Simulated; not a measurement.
# N6Nb6Co2Zr2, PBE: a self-consistent calculation at fixed positions

Program: an electronic-structure code (development build), plane waves with its own PAW datasets. The cell is a stack of two films. It was generated, and needn't be a real material.

## Input

Lengths are in Å, energies in eV and positions fractional. Keys for the starting density, mixing and convergence are left out.

```yaml
crystal:
  lattice:
    - [3.114231, -0.012101, 0.065916]
    - [-0.738551, -2.899637, 0.052951]
    - [0.481455, -0.537358, 22.363687]
  atoms:
    - { symbol: "N", position: [0.674974, 0.608801, 0.179904] }
    - { symbol: "N", position: [0.722189, 0.60526, 0.392557] }
    - { symbol: "N", position: [0.684406, 0.532906, 0.605684] }
    - { symbol: "N", position: [0.638736, 0.524769, 0.077026] }
    - { symbol: "N", position: [0.679174, 0.556552, 0.292003] }
    - { symbol: "N", position: [0.666654, 0.623304, 0.503421] }
    - { symbol: Nb, position: [0.335982, 0.89272, 0.023773], spin: 1.0 }
    - { symbol: Nb, position: [0.322711, 0.882145, 0.234327], spin: 1.0 }
    - { symbol: Nb, position: [0.31004, 0.897114, 0.452063], spin: 1.0 }
    - { symbol: Nb, position: [0.9909, 0.194093, 0.135292], spin: 1.0 }
    - { symbol: Nb, position: [0.068469, 0.263667, 0.348383], spin: 1.0 }
    - { symbol: Nb, position: [0.048023, 0.218478, 0.558366], spin: 1.0 }
    - { symbol: Co, position: [0.94724, 0.865382, 0.781181], spin: -3.0 }
    - { symbol: Co, position: [0.881129, 0.886069, 0.941224], spin: -3.0 }
    - { symbol: Zr, position: [0.385888, 0.318351, 0.699297] }
    - { symbol: Zr, position: [0.392649, 0.380736, 0.861049] }
kpoints:
  mp_grid: { grid: [6, 6, 1], shift: [0.5, 0.5, 0.0] }
magnetization:
  spin_polarized: true
scf:
  occupations: { method: fermi_dirac, width: 0.0224 }
hamiltonian:
  pseudopotentials: { kind: paw }
  xc: pbe
basis:
  ecutwfc: 420
```

## Result

- Free energy: -48240.3914 eV per cell, -3015.0245 eV per atom (its zero depends on the PAW datasets)
- Energy extrapolated to zero smearing: -48240.3823 eV per cell
- Valence electrons: 166
- k-points at the start of the run: 18
- Spin: collinear
- Total spin moment of the cell: about -0.1 μB

Electrons near each atom are the smooth valence density's integral over a sphere (radii in Å: N 1.02, Nb 1.40, Co 1.39, Zr 1.40). The spheres may overlap, only waves up to 11 Å⁻¹ are summed, and the values aren't ionic charges. The spin moments are the program's own, from other spheres that don't overlap.

| Atom | Electrons | Spin moment, μB |
|---|---|---|
| N 1 | 5.20 | 0.00 |
| N 2 | 5.10 | 0.00 |
| N 3 | 4.93 | 0.00 |
| N 4 | 4.99 | 0.00 |
| N 5 | 4.97 | 0.00 |
| N 6 | 5.05 | 0.00 |
| Nb 7 | 11.66 | 0.00 |
| Nb 8 | 11.90 | 0.00 |
| Nb 9 | 11.94 | 0.00 |
| Nb 10 | 12.01 | 0.00 |
| Nb 11 | 12.01 | 0.00 |
| Nb 12 | 11.78 | 0.00 |
| Co 13 | 16.81 | -0.14 |
| Co 14 | 16.91 | 0.06 |
| Zr 15 | 10.18 | 0.00 |
| Zr 16 | 10.26 | 0.01 |

Long-wave Fourier components of the smooth valence density, as its integral over the cell times exp(-iG·r), in electrons:

| h k l | d, Å | Re | Im |
|---|---|---|---|
| 0 0 1 | 22.330 | 6.17 | -2.51 |
| 0 0 2 | 11.165 | 1.77 | 8.57 |
| 0 0 3 | 7.443 | -7.43 | -2.04 |
| 0 0 4 | 5.582 | 7.37 | -0.23 |
| 0 0 5 | 4.466 | 5.71 | 16.5 |
| 0 0 6 | 3.722 | -7.41 | 4.53 |
| 0 0 7 | 3.190 | -7.14 | 0.63 |
| 1 0 0 | 3.018 | 13.8 | 0.56 |
| 1 0 1 | 3.012 | 0.17 | 12.9 |
| 1 0 -1 | 2.970 | 7.65 | -1.22 |
| 1 0 2 | 2.953 | -2.20 | 9.17 |
| 0 1 0 | 2.900 | 11.9 | 10.6 |
| 0 1 1 | 2.893 | 11.8 | 16.1 |
| 1 0 -2 | 2.875 | -0.76 | -4.81 |

This state isn't known to be the ground state.
